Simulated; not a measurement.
# TiCs2I6, a composed functional: a self-consistent calculation at fixed positions

Program: an electronic-structure code (development build), plane waves with its own PAW datasets. The cell is a known structure type with other elements put in, at an estimated volume. It was generated, and needn't be a real material.

## Input

Lengths are in Å, energies in eV and positions fractional. Keys for the starting density, mixing and convergence are left out.

```yaml
crystal:
  lattice:
    - [0.0, 5.575285, 5.575285]
    - [5.575285, 0.0, 5.575285]
    - [5.575285, 5.575285, 0.0]
  atoms:
    - { symbol: Ti, position: [0.0, 0.0, 0.0] }
    - { symbol: Cs, position: [0.25, 0.25, 0.25] }
    - { symbol: Cs, position: [0.75, 0.75, 0.75] }
    - { symbol: I, position: [0.765, 0.235, 0.235] }
    - { symbol: I, position: [0.235, 0.765, 0.235] }
    - { symbol: I, position: [0.235, 0.765, 0.765] }
    - { symbol: I, position: [0.765, 0.235, 0.765] }
    - { symbol: I, position: [0.235, 0.235, 0.765] }
    - { symbol: I, position: [0.765, 0.765, 0.235] }
kpoints:
  mp_grid: { grid: [3, 3, 3], shift: [0.0, 0.0, 0.0] }
magnetization:
  spin_polarized: false
scf:
  occupations: { method: fermi_dirac }
  lower_state_search: "off"
hamiltonian:
  pseudopotentials: { kind: paw }
  xc: { exchange: { rpbe: 0.11, rpw86: 0.89 }, correlation: vwn5 }
total_charge: 1
basis:
  ecutwfc: 420
```

## Result

- Free energy: -59859.5206 eV per cell, -6651.0578 eV per atom (its zero depends on the PAW datasets)
- Energy extrapolated to zero smearing: -59859.4171 eV per cell
- Valence electrons: 131
- k-points at the start of the run: 4
- Spin: not polarised

Electrons near each atom are the smooth valence density's integral over a sphere (radii in Å: Ti 1.40, Cs 1.40, I 1.40). The spheres may overlap, only waves up to 11 Å⁻¹ are summed, and the values aren't ionic charges.

| Atom | Electrons |
|---|---|
| Ti 1 | 11.04 |
| Cs 2 | 6.67 |
| Cs 3 | 6.67 |
| I 4 | 15.13 |
| I 5 | 15.13 |
| I 6 | 15.13 |
| I 7 | 15.13 |
| I 8 | 15.13 |
| I 9 | 15.13 |

Long-wave Fourier components of the smooth valence density, as its integral over the cell times exp(-iG·r), in electrons:

| h k l | d, Å | Re | Im |
|---|---|---|---|
| 0 0 1 | 6.438 | 18.8 | 0.00 |
| 0 1 0 | 6.438 | 18.8 | 0.00 |
| 1 0 0 | 6.438 | 18.8 | 0.00 |
| 1 1 1 | 6.438 | 18.8 | 0.00 |
| 0 1 1 | 5.575 | 26.7 | 0.00 |
| 1 0 1 | 5.575 | 26.7 | 0.00 |
| 1 1 0 | 5.575 | 26.7 | 0.00 |
| 1 2 1 | 3.942 | -6.01 | 0.00 |
| 2 1 1 | 3.942 | -6.01 | 0.00 |
| 0 1 -1 | 3.942 | -6.01 | 0.00 |
| 1 0 -1 | 3.942 | -6.01 | 0.00 |
| 1 1 2 | 3.942 | -6.01 | 0.00 |
| 1 -1 0 | 3.942 | -6.01 | 0.00 |
| 1 1 -1 | 3.362 | 5.85 | 0.00 |

This state isn't known to be the ground state.
